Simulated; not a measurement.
# ThTi2O6, a composed functional: a self-consistent calculation at fixed positions

Program: an electronic-structure code (development build), plane waves with its own PAW datasets. The cell is strained, with displaced atoms. It was generated, and needn't be a real material.

## Input

Lengths are in Å, energies in eV and positions fractional. Keys for the starting density, mixing and convergence are left out.

```yaml
crystal:
  lattice:
    - [-0.020787, 3.826287, 0.026411]
    - [4.960587, -1.939825, 0.003379]
    - [-1.562062, 1.878833, -6.411369]
  atoms:
    - { symbol: Th, position: [0.007768, 0.982314, 0.989132] }
    - { symbol: Ti, position: [0.818208, 0.24832, 0.60815] }
    - { symbol: Ti, position: [0.183858, 0.744507, 0.390808] }
    - { symbol: O, position: [0.986784, 0.664768, 0.694314] }
    - { symbol: O, position: [0.023487, 0.372539, 0.322182] }
    - { symbol: O, position: [0.647652, 0.199655, 0.887784] }
    - { symbol: O, position: [0.310917, 0.789293, 0.115029] }
    - { symbol: O, position: [0.293997, 0.149084, 0.57518] }
    - { symbol: O, position: [0.721165, 0.851774, 0.410474] }
kpoints:
  mp_grid: { grid: [3, 2, 2], shift: [0, 0, 0] }
magnetization:
  spin_polarized: false
scf:
  occupations: { method: fermi_dirac }
hamiltonian:
  pseudopotentials: { kind: paw }
  xc: { exchange: pbesol, correlation: pbesol, exx: { coeff: 0.051 } }
basis:
  ecutwfc: 420
```

## Result

The hybrid ran on the mesh above. Its free energy and density were then corrected to a 5×4×3 mesh, by adding the change that a PBEsol run showed between the two meshes.

- Free energy: -21398.5265 eV per cell, -2377.6141 eV per atom (its zero depends on the PAW datasets)
- Valence electrons: 72
- k-points at the start of the run: 8
- Spin: not polarised

Electrons near each atom are the smooth valence density's integral over a sphere (radii in Å: Th 1.40, Ti 1.40, O 0.95). The spheres may overlap, only waves up to 11 Å⁻¹ are summed, and the values aren't ionic charges.

| Atom | Electrons |
|---|---|
| Th 1 | 8.61 |
| Ti 2 | 11.60 |
| Ti 3 | 12.05 |
| O 4 | 5.73 |
| O 5 | 5.72 |
| O 6 | 5.71 |
| O 7 | 5.73 |
| O 8 | 5.72 |
| O 9 | 5.72 |

Long-wave Fourier components of the smooth valence density, as its integral over the cell times exp(-iG·r), in electrons:

| h k l | d, Å | Re | Im |
|---|---|---|---|
| 0 0 1 | 6.419 | -12.9 | 0.24 |
| 0 1 0 | 4.808 | 9.93 | 1.72 |
| 0 1 -1 | 4.381 | -8.32 | -0.35 |
| 1 -1 1 | 3.510 | 14.4 | -0.81 |
| 1 0 0 | 3.502 | 14.2 | -1.16 |
| 0 1 1 | 3.472 | 17.3 | 2.14 |
| 1 -1 0 | 3.376 | -17.6 | -1.99 |
| 1 0 1 | 3.327 | -16.2 | -0.58 |
| 0 0 2 | 3.209 | 6.95 | 1.75 |
| 0 1 -2 | 3.022 | 17.3 | -1.13 |
| 1 0 -1 | 2.872 | 3.90 | -0.02 |
| 1 -1 2 | 2.850 | 1.93 | -0.15 |
| 1 -1 -1 | 2.645 | -4.59 | -1.84 |
| 1 0 2 | 2.602 | -4.99 | -0.25 |

This state isn't known to be the ground state.
